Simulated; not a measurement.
# Y2BaNiO5, r2SCAN +U: a self-consistent calculation at fixed positions

Program: an electronic-structure code (development build), plane waves with its own PAW datasets. The cell matches entry 1001501 of the Crystallography Open Database, at 1.043 times its volume per atom.

## Input

Lengths are in Å, energies in eV and positions fractional. Keys for the starting density, mixing and convergence are left out.

```yaml
crystal:
  lattice:
    - [-1.90674519, 2.92198559, 5.75015525]
    - [1.90674519, -2.92198559, 5.75015525]
    - [1.90674519, 2.92198559, -5.75015525]
  atoms:
    - { symbol: "Y", position: [0.7022, 0.2022, 0.5] }
    - { symbol: "Y", position: [0.2978, 0.7978, 0.5] }
    - { symbol: Ba, position: [0.0, 0.0, 0.0] }
    - { symbol: Ni, position: [0.5, 0.5, 0.0] }
    - { symbol: O, position: [0.1103, 0.3504, 0.7599] }
    - { symbol: O, position: [0.5905, 0.3504, 0.2401] }
    - { symbol: O, position: [0.8897, 0.6496, 0.2401] }
    - { symbol: O, position: [0.4095, 0.6496, 0.7599] }
    - { symbol: O, position: [0.5, 0.0, 0.5] }
kpoints:
  mp_grid: { grid: [4, 5, 6], shift: [0.5, 0.5, 0.5] }
magnetization:
  spin_polarized: true
scf:
  occupations: { method: fermi_dirac }
hamiltonian:
  pseudopotentials: { kind: paw }
  xc: r2scan
  hubbard:
    projectors: all-electron-ortho-atomic
    sites: [{ species: Ni, l: d, u_eff: 6.29 }]
basis:
  ecutwfc: 500
```

## Result

- Free energy: -22385.5314 eV per cell, -2487.2813 eV per atom (its zero depends on the PAW datasets)
- Energy extrapolated to zero smearing: -22385.5314 eV per cell
- Valence electrons: 80
- k-points at the start of the run: 60
- Spin: collinear
- Total spin moment of the cell: about 2.0 μB

Electrons near each atom are the smooth valence density's integral over a sphere (radii in Å: Y 1.40, Ba 1.40, Ni 1.38, O 0.95). The spheres may overlap, only waves up to 11 Å⁻¹ are summed, and the values aren't ionic charges. The spin moments are the program's own, from other spheres that don't overlap.

| Atom | Electrons | Spin moment, μB |
|---|---|---|
| Y 1 | 8.93 | 0.00 |
| Y 2 | 8.93 | 0.00 |
| Ba 3 | 7.33 | 0.00 |
| Ni 4 | 17.73 | 1.71 |
| O 5 | 5.70 | 0.04 |
| O 6 | 5.70 | 0.04 |
| O 7 | 5.70 | 0.04 |
| O 8 | 5.70 | 0.04 |
| O 9 | 5.84 | 0.03 |

Eigenvalues of the Hubbard occupation matrices (spin up; spin down):

- Ni 4 3d: 0.99 0.99 1.00 1.00 1.00; 0.09 0.14 0.99 0.99 1.00

Long-wave Fourier components of the smooth valence density, as its integral over the cell times exp(-iG·r), in electrons:

| h k l | d, Å | Re | Im |
|---|---|---|---|
| 1 1 -1 | 5.750 | 8.11 | 0.00 |
| 0 1 -1 | 5.210 | -20.7 | 0.00 |
| 1 0 0 | 5.210 | -20.7 | 0.00 |
| 0 1 0 | 3.620 | -13.1 | 0.00 |
| 1 0 -1 | 3.620 | -13.1 | 0.00 |
| 1 2 -2 | 3.205 | -4.74 | 0.00 |
| 2 1 -1 | 3.205 | -4.74 | 0.00 |
| 0 0 1 | 3.194 | 2.62 | 0.00 |
| 1 -1 0 | 3.194 | 2.62 | 0.00 |
| 1 -1 1 | 2.922 | 13.2 | 0.00 |
| 2 2 -2 | 2.875 | 9.88 | 0.00 |
| 0 2 -1 | 2.792 | 19.3 | 0.00 |
| 1 1 0 | 2.792 | 19.3 | 0.00 |
| 1 1 -2 | 2.792 | 19.3 | 0.00 |

This state isn't known to be the ground state.
